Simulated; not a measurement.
# As4RbClGa6, a composed functional: a self-consistent calculation at fixed positions

Program: an electronic-structure code (development build), plane waves with its own PAW datasets. The cell is a known structure type with other elements put in, at an estimated volume. It was generated, and needn't be a real material.

## Input

Lengths are in Å, energies in eV and positions fractional. Keys for the starting density, mixing and convergence are left out.

```yaml
crystal:
  lattice:
    - [5.711217, 0.0, 0.0]
    - [-2.855608, 4.946063, 0.0]
    - [0.0, 0.0, 9.670323]
  atoms:
    - { symbol: As, position: [0.33333, 0.66667, 0.29528] }
    - { symbol: As, position: [0.66667, 0.33333, 0.29528] }
    - { symbol: As, position: [0.33333, 0.66667, 0.70472] }
    - { symbol: As, position: [0.66667, 0.33333, 0.70472] }
    - { symbol: Rb, position: [0.0, 0.0, 0.0] }
    - { symbol: Cl, position: [0.0, 0.0, 0.5] }
    - { symbol: Ga, position: [0.5, 0.5, 0.1861] }
    - { symbol: Ga, position: [0.0, 0.5, 0.1861] }
    - { symbol: Ga, position: [0.5, 0.0, 0.1861] }
    - { symbol: Ga, position: [0.5, 0.5, 0.8139] }
    - { symbol: Ga, position: [0.5, 0.0, 0.8139] }
    - { symbol: Ga, position: [0.0, 0.5, 0.8139] }
kpoints:
  mp_grid: { grid: [4, 4, 2], shift: [0.0, 0.0, 0.0] }
magnetization:
  spin_polarized: false
scf:
  occupations: { method: fermi_dirac }
  lower_state_search: "off"
hamiltonian:
  pseudopotentials: { kind: paw }
  xc:
    exchange: { pbe: { weight: 1.0, kappa: 0.796, mu: 0.1192 } }
    correlation: pbesol
basis:
  ecutwfc: 420
```

## Result

- Free energy: -45939.7672 eV per cell, -3828.3139 eV per atom (its zero depends on the PAW datasets)
- Energy extrapolated to zero smearing: -45939.6682 eV per cell
- Valence electrons: 154
- k-points at the start of the run: 8
- Spin: not polarised

Electrons near each atom are the smooth valence density's integral over a sphere (radii in Å: As 1.40, Rb 1.40, Cl 1.28, Ga 1.40). The spheres may overlap, only waves up to 11 Å⁻¹ are summed, and the values aren't ionic charges.

| Atom | Electrons |
|---|---|
| As 1 | 15.41 |
| As 2 | 15.41 |
| As 3 | 15.41 |
| As 4 | 15.41 |
| Rb 5 | 7.51 |
| Cl 6 | 6.09 |
| Ga 7 | 13.18 |
| Ga 8 | 13.18 |
| Ga 9 | 13.18 |
| Ga 10 | 13.18 |
| Ga 11 | 13.18 |
| Ga 12 | 13.18 |

Long-wave Fourier components of the smooth valence density, as its integral over the cell times exp(-iG·r), in electrons:

| h k l | d, Å | Re | Im |
|---|---|---|---|
| 0 0 1 | 9.670 | 14.5 | 0.00 |
| 0 1 0 | 4.946 | -35.7 | 0.00 |
| 1 0 0 | 4.946 | -35.7 | 0.00 |
| 1 -1 0 | 4.946 | -35.7 | 0.00 |
| 0 0 2 | 4.835 | -76.1 | 0.00 |
| 0 1 1 | 4.404 | -0.89 | 0.00 |
| 0 1 -1 | 4.404 | -0.89 | 0.00 |
| 1 -1 1 | 4.404 | -0.89 | 0.00 |
| 1 -1 -1 | 4.404 | -0.89 | 0.00 |
| 1 0 1 | 4.404 | -0.89 | 0.00 |
| 1 0 -1 | 4.404 | -0.89 | 0.00 |
| 0 1 2 | 3.458 | 41.2 | 0.00 |
| 0 1 -2 | 3.458 | 41.2 | 0.00 |
| 1 0 2 | 3.458 | 41.2 | 0.00 |

This state isn't known to be the ground state.
